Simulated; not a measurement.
# In2Fe2O6, PBEsol: a self-consistent calculation at fixed positions

Program: an electronic-structure code (development build), plane waves with its own PAW datasets. The cell is disordered. It was generated, and needn't be a real material.

## Input

Lengths are in Å, energies in eV and positions fractional. Keys for the starting density, mixing and convergence are left out.

```yaml
crystal:
  lattice:
    - [5.031488, -0.2239, -0.457224]
    - [-0.242178, 4.741427, -0.292127]
    - [0.611052, 0.382643, 5.146107]
  atoms:
    - { symbol: In, position: [0.33546, 0.690117, 0.303704] }
    - { symbol: In, position: [0.908799, 0.375386, 0.058064] }
    - { symbol: Fe, position: [0.847094, 0.905811, 0.39503] }
    - { symbol: Fe, position: [0.245587, 0.166989, 0.677416] }
    - { symbol: O, position: [0.708753, 0.692277, 0.783007] }
    - { symbol: O, position: [0.697953, 0.219444, 0.681922] }
    - { symbol: O, position: [0.543474, 0.029841, 0.006236] }
    - { symbol: O, position: [0.027177, 0.878828, 0.98602] }
    - { symbol: O, position: [0.549159, 0.26895, 0.348113] }
    - { symbol: O, position: [0.018181, 0.564136, 0.640733] }
kpoints:
  mp_grid: { grid: [4, 4, 4], shift: [0.5, 0.0, 0.5] }
magnetization:
  spin_polarized: false
scf:
  occupations: { method: gaussian, width: 0.095 }
  lower_state_search: "off"
hamiltonian:
  pseudopotentials: { kind: paw }
  xc: pbesol
basis:
  ecutwfc: 420
```

## Result

- Free energy: -23292.4371 eV per cell, -2329.2437 eV per atom (its zero depends on the PAW datasets)
- Energy extrapolated to zero smearing: -23292.4020 eV per cell
- Valence electrons: 94
- k-points at the start of the run: 32
- Spin: not polarised

Electrons near each atom are the smooth valence density's integral over a sphere (radii in Å: In 1.40, Fe 1.40, O 0.95). The spheres may overlap, only waves up to 11 Å⁻¹ are summed, and the values aren't ionic charges.

| Atom | Electrons |
|---|---|
| In 1 | 11.37 |
| In 2 | 11.42 |
| Fe 3 | 15.27 |
| Fe 4 | 15.10 |
| O 5 | 5.29 |
| O 6 | 5.34 |
| O 7 | 5.34 |
| O 8 | 5.39 |
| O 9 | 5.40 |
| O 10 | 5.40 |

Long-wave Fourier components of the smooth valence density, as its integral over the cell times exp(-iG·r), in electrons:

| h k l | d, Å | Re | Im |
|---|---|---|---|
| 0 0 1 | 5.195 | -7.82 | 0.61 |
| 1 0 0 | 5.035 | 9.04 | 5.98 |
| 0 1 0 | 4.737 | 10.1 | -2.67 |
| 1 0 1 | 3.661 | 7.74 | 6.25 |
| 1 -1 0 | 3.615 | 1.42 | -3.42 |
| 1 0 -1 | 3.571 | -2.64 | 0.35 |
| 0 1 1 | 3.516 | 8.49 | -1.46 |
| 0 1 -1 | 3.485 | -18.0 | -2.77 |
| 1 1 0 | 3.306 | -5.78 | 7.10 |
| 1 -1 1 | 2.983 | -1.92 | 6.46 |
| 1 -1 -1 | 2.952 | -26.0 | -8.55 |
| 1 1 1 | 2.818 | 9.13 | -31.1 |
| 1 1 -1 | 2.761 | -11.0 | 5.33 |
| 0 0 2 | 2.597 | -4.39 | 0.51 |

This state isn't known to be the ground state.
